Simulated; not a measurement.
# CsF3Co, a composed functional: a self-consistent calculation at fixed positions

Program: an electronic-structure code (development build), plane waves with its own PAW datasets. The cell is a known structure type with other elements put in, at an estimated volume. It was generated, and needn't be a real material.

## Input

Lengths are in Å, energies in eV and positions fractional. Keys for the starting density, mixing and convergence are left out.

```yaml
crystal:
  lattice:
    - [4.192601, 0.0, 0.0]
    - [0.0, 4.192601, 0.0]
    - [0.0, 0.0, 4.192601]
  atoms:
    - { symbol: Cs, position: [0.0, 0.0, 0.0] }
    - { symbol: F, position: [0.0, 0.5, 0.5] }
    - { symbol: F, position: [0.5, 0.0, 0.5] }
    - { symbol: F, position: [0.5, 0.5, 0.0] }
    - { symbol: Co, position: [0.5, 0.5, 0.5], spin: 3.0 }
kpoints:
  mp_grid: { grid: [3, 3, 3], shift: [0, 0, 0] }
magnetization:
  spin_polarized: true
scf:
  occupations: { method: gaussian, width: 0.0973 }
hamiltonian:
  pseudopotentials: { kind: paw }
  xc: { preset: r2scan0, exx: 0.269 }
basis:
  ecutwfc: 500
```

## Result

The hybrid ran on the mesh above. Its free energy and density were then corrected to a 4×4×4 mesh, by adding the change that an r2SCAN run showed between the two meshes.

- Free energy: -13248.5106 eV per cell, -2649.7021 eV per atom (its zero depends on the PAW datasets)
- Valence electrons: 47
- Spin: collinear
- Total spin moment of the cell: about 3.0 μB

Electrons near each atom are the smooth valence density's integral over a sphere (radii in Å: Cs 1.40, F 0.96, Co 1.39). The spheres may overlap, only waves up to 11 Å⁻¹ are summed, and the values aren't ionic charges. The spin moments are the program's own, from other spheres that don't overlap.

| Atom | Electrons | Spin moment, μB |
|---|---|---|
| Cs 1 | 6.69 | 0.00 |
| F 2 | 6.78 | 0.04 |
| F 3 | 6.78 | 0.04 |
| F 4 | 6.78 | 0.04 |
| Co 5 | 16.07 | 2.72 |

Long-wave Fourier components of the smooth valence density, as the integral over the cell of the density times exp(-iG·r), in electrons:

| h k l | d, Å | Re | Im |
|---|---|---|---|
| 0 0 1 | 4.193 | -15.3 | 0.00 |
| 0 1 0 | 4.193 | -15.3 | 0.00 |
| 1 0 0 | 4.193 | -15.3 | 0.00 |
| 0 1 1 | 2.965 | 9.68 | 0.00 |
| 0 1 -1 | 2.965 | 9.72 | 0.00 |
| 1 0 1 | 2.965 | 9.72 | 0.00 |
| 1 0 -1 | 2.965 | 9.68 | 0.00 |
| 1 1 0 | 2.965 | 9.68 | 0.00 |
| 1 -1 0 | 2.965 | 9.72 | 0.00 |
| 1 1 1 | 2.421 | 5.09 | 0.00 |
| 1 1 -1 | 2.421 | 5.09 | 0.00 |
| 1 -1 1 | 2.421 | 5.06 | 0.00 |
| 1 -1 -1 | 2.421 | 5.09 | 0.00 |
| 0 0 2 | 2.096 | 23.5 | 0.00 |

This state isn't known to be the ground state. The atoms' spin moments are those before the correction to the finer mesh. A hybrid can settle in a wrong state on a partly filled d or f shell, so these values are doubtful.
